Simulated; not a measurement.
# CaMnO2, a composed functional: a self-consistent calculation at fixed positions

Program: an electronic-structure code (development build), plane waves with its own PAW datasets. The cell is a known structure type with other elements put in, at an estimated volume. It was generated, and needn't be a real material.

## Input

Lengths are in Å, energies in eV and positions fractional. Keys for the starting density, mixing and convergence are left out.

```yaml
crystal:
  lattice:
    - [3.899696, 0.0, 0.0]
    - [0.0, 3.899696, 0.0]
    - [0.0, 0.0, 3.362008]
  atoms:
    - { symbol: Ca, position: [0.5, 0.5, 0.5] }
    - { symbol: Mn, position: [0.0, 0.0, 0.0], spin: 4.5 }
    - { symbol: O, position: [0.5, 0.0, 0.0] }
    - { symbol: O, position: [0.0, 0.5, 0.0] }
kpoints:
  mp_grid: { grid: [3, 3, 3], shift: [0, 0, 0] }
magnetization:
  spin_polarized: true
scf:
  occupations: { method: fermi_dirac }
  lower_state_search: full
hamiltonian:
  pseudopotentials: { kind: paw }
  xc: { exchange: pbe, correlation: pbe, exx: { coeff: 0.241 } }
basis:
  ecutwfc: 420
```

## Result

The hybrid ran on the mesh above. Its free energy and density were then corrected to a 5×5×5 mesh, by adding the change that a PBE run showed between the two meshes.

- Free energy: -6854.7482 eV per cell, -1713.6870 eV per atom (its zero depends on the PAW datasets)
- Valence electrons: 37
- Spin: collinear
- Total spin moment of the cell: about 3.9 μB

Electrons near each atom are the smooth valence density's integral over a sphere (radii in Å: Ca 1.40, Mn 1.40, O 0.95). The spheres may overlap, only waves up to 11 Å⁻¹ are summed, and the values aren't ionic charges. The spin moments are the program's own, from other spheres that don't overlap.

| Atom | Electrons | Spin moment, μB |
|---|---|---|
| Ca 1 | 8.43 | -0.01 |
| Mn 2 | 14.94 | 3.52 |
| O 3 | 5.75 | 0.03 |
| O 4 | 5.75 | 0.03 |

Long-wave Fourier components of the smooth valence density, as its integral over the cell times exp(-iG·r), in electrons:

| h k l | d, Å | Re | Im |
|---|---|---|---|
| 0 1 0 | 3.900 | 4.97 | 0.00 |
| 1 0 0 | 3.900 | 4.97 | 0.00 |
| 0 0 1 | 3.362 | 14.5 | 0.00 |
| 1 1 0 | 2.757 | 6.44 | 0.00 |
| 1 -1 0 | 2.757 | 6.44 | 0.00 |
| 0 1 1 | 2.546 | 14.0 | 0.00 |
| 0 1 -1 | 2.546 | 14.0 | 0.00 |
| 1 0 1 | 2.546 | 14.0 | 0.00 |
| 1 0 -1 | 2.546 | 14.0 | 0.00 |
| 1 1 1 | 2.132 | -2.51 | 0.00 |
| 1 1 -1 | 2.132 | -2.51 | 0.00 |
| 1 -1 1 | 2.132 | -2.51 | 0.00 |
| 1 -1 -1 | 2.132 | -2.51 | 0.00 |
| 0 2 0 | 1.950 | 16.7 | 0.00 |

This state isn't known to be the ground state.
